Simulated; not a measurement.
# Pd, r2SCAN: a self-consistent calculation at fixed positions

Program: an electronic-structure code (development build), plane waves with its own PAW datasets. The system is an isolated atom, molecule or cluster in a periodic box.

## Input

Lengths are in Å, energies in eV and positions fractional. Keys for the starting density, mixing and convergence are left out.

```yaml
crystal:
  lattice:
    - [8.596425, 0.0, 0.0]
    - [0.0, 11.14056, 0.0]
    - [0.0, 0.0, 9.049815]
  atoms:
    - { symbol: Pd, position: [0.480327, 0.653238, 0.995301] }
kpoints:
  mp_grid: { grid: [1, 1, 1], shift: [0.0, 0.0, 0.0] }
magnetization:
  spin_polarized: false
scf:
  occupations: { method: fermi_dirac }
  lower_state_search: "off"
hamiltonian:
  pseudopotentials: { kind: paw }
  xc: r2scan
basis:
  ecutwfc: 500
```

## Result

- Free energy: -6981.6557 eV per cell, -6981.6557 eV per atom (its zero depends on the PAW datasets)
- Energy extrapolated to zero smearing: -6981.6439 eV per cell
- Valence electrons: 18
- k-points at the start of the run: 1
- Spin: not polarised

Electrons near each atom are the smooth valence density's integral over a sphere (radii in Å: Pd 1.40). The spheres may overlap, only waves up to 11 Å⁻¹ are summed, and the values aren't ionic charges.

| Atom | Electrons |
|---|---|
| Pd 1 | 17.04 |

Long-wave Fourier components of the smooth valence density, as its integral over the cell times exp(-iG·r), in electrons:

| h k l | d, Å | Re | Im |
|---|---|---|---|
| 0 1 0 | 11.141 | -9.94 | 14.3 |
| 0 0 1 | 9.050 | 17.1 | 0.51 |
| 1 0 0 | 8.596 | -16.9 | -2.10 |
| 0 1 1 | 7.024 | -9.85 | 13.3 |
| 0 1 -1 | 7.024 | -9.05 | 13.9 |
| 1 1 0 | 6.806 | 11.0 | -12.3 |
| 1 -1 0 | 6.806 | 7.67 | 14.6 |
| 1 0 1 | 6.233 | -16.0 | -2.47 |
| 1 0 -1 | 6.233 | -16.1 | -1.52 |
| 0 2 0 | 5.570 | -5.49 | -14.8 |
| 1 1 1 | 5.439 | 10.8 | -11.4 |
| 1 1 -1 | 5.439 | 10.1 | -12.0 |
| 1 -1 1 | 5.439 | 6.89 | 14.1 |
| 1 -1 -1 | 5.439 | 7.71 | 13.7 |

This state isn't known to be the ground state.
